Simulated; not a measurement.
# CoBrCu2Se4, r2SCAN +U: a self-consistent calculation at fixed positions

Program: an electronic-structure code (development build), plane waves with its own PAW datasets. The cell is a known structure type with other elements put in, then strained and with its atoms displaced. It was generated, and needn't be a real material.

## Input

Lengths are in Å, energies in eV and positions fractional. Keys for the starting density, mixing and convergence are left out.

```yaml
crystal:
  lattice:
    - [-0.029678, 5.920402, -0.187564]
    - [5.915815, -0.029678, -0.013307]
    - [2.956107, 3.129135, -5.750668]
  atoms:
    - { symbol: Co, position: [0.991584, 0.986124, 0.0015], spin: 3.0 }
    - { symbol: Br, position: [0.493722, 0.522802, 0.981279] }
    - { symbol: Cu, position: [0.757556, 0.213026, 0.508127], spin: 1.0 }
    - { symbol: Cu, position: [0.26461, 0.77008, 0.480909], spin: 1.0 }
    - { symbol: Se, position: [0.403092, 0.40987, 0.743649] }
    - { symbol: Se, position: [0.591161, 0.145824, 0.187362] }
    - { symbol: Se, position: [0.917592, 0.862215, 0.707923] }
    - { symbol: Se, position: [0.18623, 0.643183, 0.201738] }
kpoints:
  mp_grid: { grid: [4, 4, 3], shift: [0.0, 0.5, 0.0] }
magnetization:
  spin_polarized: true
scf:
  occupations: { method: fermi_dirac, width: 0.0242 }
hamiltonian:
  pseudopotentials: { kind: paw }
  xc: r2scan
  hubbard:
    projectors: all-electron-ortho-atomic
    sites:
      - { species: Co, l: d, u_eff: 6.06 }
      - { species: Cu, l: d, u_eff: 3.07 }
    double_counting: amf
basis:
  ecutwfc: 500
```

## Result

- Free energy: -43097.4297 eV per cell, -5387.1787 eV per atom (its zero depends on the PAW datasets)
- Energy extrapolated to zero smearing: -43097.4270 eV per cell
- Valence electrons: 126
- k-points at the start of the run: 24
- Spin: collinear
- Total spin moment of the cell: about 0.3 μB

Electrons near each atom are the smooth valence density's integral over a sphere (radii in Å: Co 1.39, Br 1.40, Cu 1.40, Se 1.40). The spheres may overlap, only waves up to 11 Å⁻¹ are summed, and the values aren't ionic charges. The spin moments are the program's own, from other spheres that don't overlap.

| Atom | Electrons | Spin moment, μB |
|---|---|---|
| Co 1 | 15.78 | 0.90 |
| Br 2 | 6.49 | -0.10 |
| Cu 3 | 18.12 | -0.02 |
| Cu 4 | 18.62 | -0.03 |
| Se 5 | 15.07 | -0.06 |
| Se 6 | 15.17 | -0.06 |
| Se 7 | 15.18 | -0.06 |
| Se 8 | 15.25 | 0.01 |

Long-wave Fourier components of the smooth valence density, as its integral over the cell times exp(-iG·r), in electrons:

| h k l | d, Å | Re | Im |
|---|---|---|---|
| 0 0 1 | 5.641 | -8.94 | 0.54 |
| 1 0 1 | 5.380 | -1.71 | 3.49 |
| 0 1 1 | 5.250 | 2.89 | -5.08 |
| 0 1 0 | 5.228 | 13.3 | 5.24 |
| 1 0 0 | 5.103 | 3.64 | -5.57 |
| 1 -1 0 | 4.203 | -13.5 | -0.50 |
| 1 1 1 | 4.160 | -15.3 | 8.24 |
| 1 -1 1 | 3.440 | 37.7 | 41.8 |
| 1 1 2 | 3.429 | 57.5 | -38.1 |
| 1 -1 -1 | 3.304 | 32.4 | -47.0 |
| 1 1 0 | 3.273 | 56.4 | 44.3 |
| 1 0 2 | 3.270 | 19.1 | 5.50 |
| 0 1 2 | 3.181 | 16.7 | -5.47 |
| 0 1 -1 | 3.167 | 3.12 | 1.14 |

This state isn't known to be the ground state.
